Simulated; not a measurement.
# MgIrLiSn, r2SCAN: a self-consistent calculation at fixed positions

Program: an electronic-structure code (development build), plane waves with its own PAW datasets. The cell is a known structure type with other elements put in, then strained and with its atoms displaced. It was generated, and needn't be a real material.

## Input

Lengths are in Å, energies in eV and positions fractional. Keys for the starting density, mixing and convergence are left out.

```yaml
crystal:
  lattice:
    - [0.105063, 3.209739, 3.29148]
    - [3.263889, 0.070312, 3.326231]
    - [3.291111, 3.271713, 0.04309]
  atoms:
    - { symbol: Mg, position: [0.506167, 0.495073, 0.457458] }
    - { symbol: Ir, position: [0.277483, 0.215952, 0.237942] }
    - { symbol: Li, position: [0.730295, 0.743299, 0.703109] }
    - { symbol: Sn, position: [0.007772, 0.984377, 0.00235] }
kpoints:
  mp_grid: { grid: [5, 5, 5], shift: [0.0, 0.0, 0.5] }
magnetization:
  spin_polarized: false
scf:
  occupations: { method: gaussian, width: 0.2483 }
  lower_state_search: "off"
hamiltonian:
  pseudopotentials: { kind: paw }
  xc: r2scan
basis:
  ecutwfc: 500
```

## Result

- Free energy: -20120.6545 eV per cell, -5030.1636 eV per atom (its zero depends on the PAW datasets)
- Energy extrapolated to zero smearing: -20120.6302 eV per cell
- Valence electrons: 44
- k-points at the start of the run: 63
- Spin: not polarised

Electrons near each atom are the smooth valence density's integral over a sphere (radii in Å: Mg 1.40, Ir 1.40, Li 1.40, Sn 1.40). The spheres may overlap, only waves up to 11 Å⁻¹ are summed, and the values aren't ionic charges.

| Atom | Electrons |
|---|---|
| Mg 1 | 9.06 |
| Ir 2 | 16.01 |
| Li 3 | 2.87 |
| Sn 4 | 12.35 |

Long-wave Fourier components of the smooth valence density, as its integral over the cell times exp(-iG·r), in electrons:

| h k l | d, Å | Re | Im |
|---|---|---|---|
| 1 1 1 | 3.824 | 1.72 | 8.59 |
| 0 0 1 | 3.758 | 2.43 | -12.3 |
| 0 1 0 | 3.713 | 4.27 | -8.93 |
| 1 0 0 | 3.661 | -0.56 | -9.82 |
| 1 1 0 | 3.287 | 3.34 | -0.41 |
| 0 1 1 | 3.222 | 3.53 | -0.84 |
| 1 0 1 | 3.204 | 3.35 | 1.36 |
| 1 2 1 | 2.329 | 20.5 | 5.75 |
| 1 1 2 | 2.320 | 19.9 | 5.74 |
| 2 1 1 | 2.296 | 20.6 | 1.75 |
| 0 1 -1 | 2.292 | 20.7 | -0.18 |
| 1 0 -1 | 2.274 | 20.3 | -4.07 |
| 1 -1 0 | 2.227 | 19.8 | -3.72 |
| 2 2 1 | 1.996 | -0.38 | -5.33 |

This state isn't known to be the ground state.
